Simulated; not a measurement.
# PtO6TeBa2, RPBE with spin-orbit coupling: a self-consistent calculation at fixed positions

Program: an electronic-structure code (development build), plane waves with its own PAW datasets. The cell is a known structure type with other elements put in, at an estimated volume. It was generated, and needn't be a real material.

## Input

Lengths are in Å, energies in eV and positions fractional. Keys for the starting density, mixing and convergence are left out.

```yaml
crystal:
  lattice:
    - [0.0, 5.614055, 0.0]
    - [5.614055, 0.0, 0.0]
    - [2.807027, 2.807027, -4.339663]
  atoms:
    - { symbol: Pt, position: [0.0, 0.0, 0.0] }
    - { symbol: O, position: [0.244, 0.263, 0.0] }
    - { symbol: O, position: [0.263, 0.756, 0.0] }
    - { symbol: O, position: [0.756, 0.737, 0.0] }
    - { symbol: O, position: [0.737, 0.244, 0.0] }
    - { symbol: Te, position: [0.5, 0.5, 0.0] }
    - { symbol: O, position: [0.281, 0.281, 0.438] }
    - { symbol: O, position: [0.719, 0.719, 0.562] }
    - { symbol: Ba, position: [0.75, 0.25, 0.5] }
    - { symbol: Ba, position: [0.25, 0.75, 0.5] }
kpoints:
  mp_grid: { grid: [4, 4, 4], shift: [0.0, 0.0, 0.5] }
magnetization:
  noncollinear: true
  spin_orbit: true
scf:
  occupations: { method: fermi_dirac }
hamiltonian:
  pseudopotentials: { kind: paw_fr }
  xc: rpbe
basis:
  ecutwfc: 420
```

## Result

- Free energy: -34905.7883 eV per cell, -3490.5788 eV per atom (its zero depends on the PAW datasets)
- Energy extrapolated to zero smearing: -34905.7671 eV per cell
- Valence electrons: 90
- k-points at the start of the run: 64 (the crystal's symmetry wasn't imposed)
- Spin: spinor wavefunctions, with every site's spin moment under 0.01 μB

Electrons near each atom are the smooth valence density's integral over a sphere (radii in Å: Pt 1.40, O 0.95, Te 1.40, Ba 1.40). The spheres may overlap, only waves up to 11 Å⁻¹ are summed, and the values aren't ionic charges.

| Atom | Electrons |
|---|---|
| Pt 1 | 17.26 |
| O 2 | 5.79 |
| O 3 | 5.79 |
| O 4 | 5.79 |
| O 5 | 5.79 |
| Te 6 | 15.30 |
| O 7 | 5.74 |
| O 8 | 5.74 |
| Ba 9 | 7.41 |
| Ba 10 | 7.41 |

Long-wave Fourier components of the smooth valence density, as its integral over the cell times exp(-iG·r), in electrons:

| h k l | d, Å | Re | Im |
|---|---|---|---|
| 0 1 0 | 4.714 | -0.44 | 0.00 |
| 1 0 0 | 4.714 | -0.44 | 0.00 |
| 0 1 1 | 4.714 | -0.44 | 0.00 |
| 1 0 1 | 4.714 | -0.44 | 0.00 |
| 0 0 1 | 4.340 | 25.4 | 0.00 |
| 1 -1 0 | 3.970 | 24.2 | 0.00 |
| 1 1 1 | 3.970 | 24.2 | 0.00 |
| 1 1 0 | 2.929 | 17.7 | 0.00 |
| 1 -1 1 | 2.929 | 17.7 | 0.00 |
| 1 -1 -1 | 2.929 | 17.7 | 0.00 |
| 1 1 2 | 2.929 | 17.7 | 0.00 |
| 0 2 1 | 2.807 | 16.4 | 0.00 |
| 2 0 1 | 2.807 | 16.4 | 0.00 |
| 0 1 -1 | 2.572 | 5.22 | 0.00 |

This state isn't known to be the ground state.
